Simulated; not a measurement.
# NH3, a composed functional: a self-consistent calculation at fixed positions

Program: an electronic-structure code (development build), plane waves with its own PAW datasets. The system is an isolated atom, molecule or cluster in a periodic box.

## Input

Lengths are in Å, energies in eV and positions fractional. Keys for the starting density, mixing and convergence are left out.

```yaml
crystal:
  lattice:
    - [11.100617, 0.0, 0.0]
    - [0.0, 10.9114, 0.0]
    - [0.0, 0.0, 10.16276]
  atoms:
    - { symbol: "N", position: [0.501922067, 0.507469242, 0.532023367] }
    - { symbol: H, position: [0.481246885, 0.435868374, 0.467976633] }
    - { symbol: H, position: [0.428438722, 0.564131626, 0.52544557] }
    - { symbol: H, position: [0.571561278, 0.553692532, 0.483623834] }
kpoints:
  mp_grid: { grid: [1, 1, 1], shift: [0.0, 0.0, 0.0] }
magnetization:
  spin_polarized: false
scf:
  occupations: { method: fermi_dirac }
  lower_state_search: "off"
hamiltonian:
  pseudopotentials: { kind: paw }
  xc: { exchange: rpbe, correlation: pbe }
basis:
  ecutwfc: 420
```

## Result

- Free energy: -434.6554 eV per cell, -108.6639 eV per atom (its zero depends on the PAW datasets)
- Energy extrapolated to zero smearing: -434.6554 eV per cell
- Valence electrons: 8
- k-points at the start of the run: 1
- Spin: not polarised

Electrons near each atom are the smooth valence density's integral over a sphere (radii in Å: N 1.02, H 0.66). The spheres may overlap, only waves up to 11 Å⁻¹ are summed, and the values aren't ionic charges.

| Atom | Electrons |
|---|---|
| N 1 | 5.37 |
| H 2 | 0.93 |
| H 3 | 0.95 |
| H 4 | 0.92 |

Long-wave Fourier components of the smooth valence density, as its integral over the cell times exp(-iG·r), in electrons:

| h k l | d, Å | Re | Im |
|---|---|---|---|
| 1 0 0 | 11.101 | -7.59 | -0.02 |
| 0 1 0 | 10.911 | -7.56 | 0.50 |
| 0 0 1 | 10.163 | -7.50 | 0.99 |
| 1 1 0 | 7.782 | 7.16 | -0.43 |
| 1 -1 0 | 7.782 | 7.18 | 0.44 |
| 1 0 1 | 7.496 | 7.15 | -0.93 |
| 1 0 -1 | 7.496 | 7.08 | 0.97 |
| 0 1 1 | 7.437 | 6.99 | -1.43 |
| 0 1 -1 | 7.437 | 7.19 | 0.48 |
| 1 1 1 | 6.178 | -6.65 | 1.36 |
| 1 1 -1 | 6.178 | -6.79 | -0.54 |
| 1 -1 1 | 6.178 | -6.86 | 0.47 |
| 1 -1 -1 | 6.178 | -6.62 | -1.31 |
| 2 0 0 | 5.550 | 6.48 | 0.03 |

This state isn't known to be the ground state.
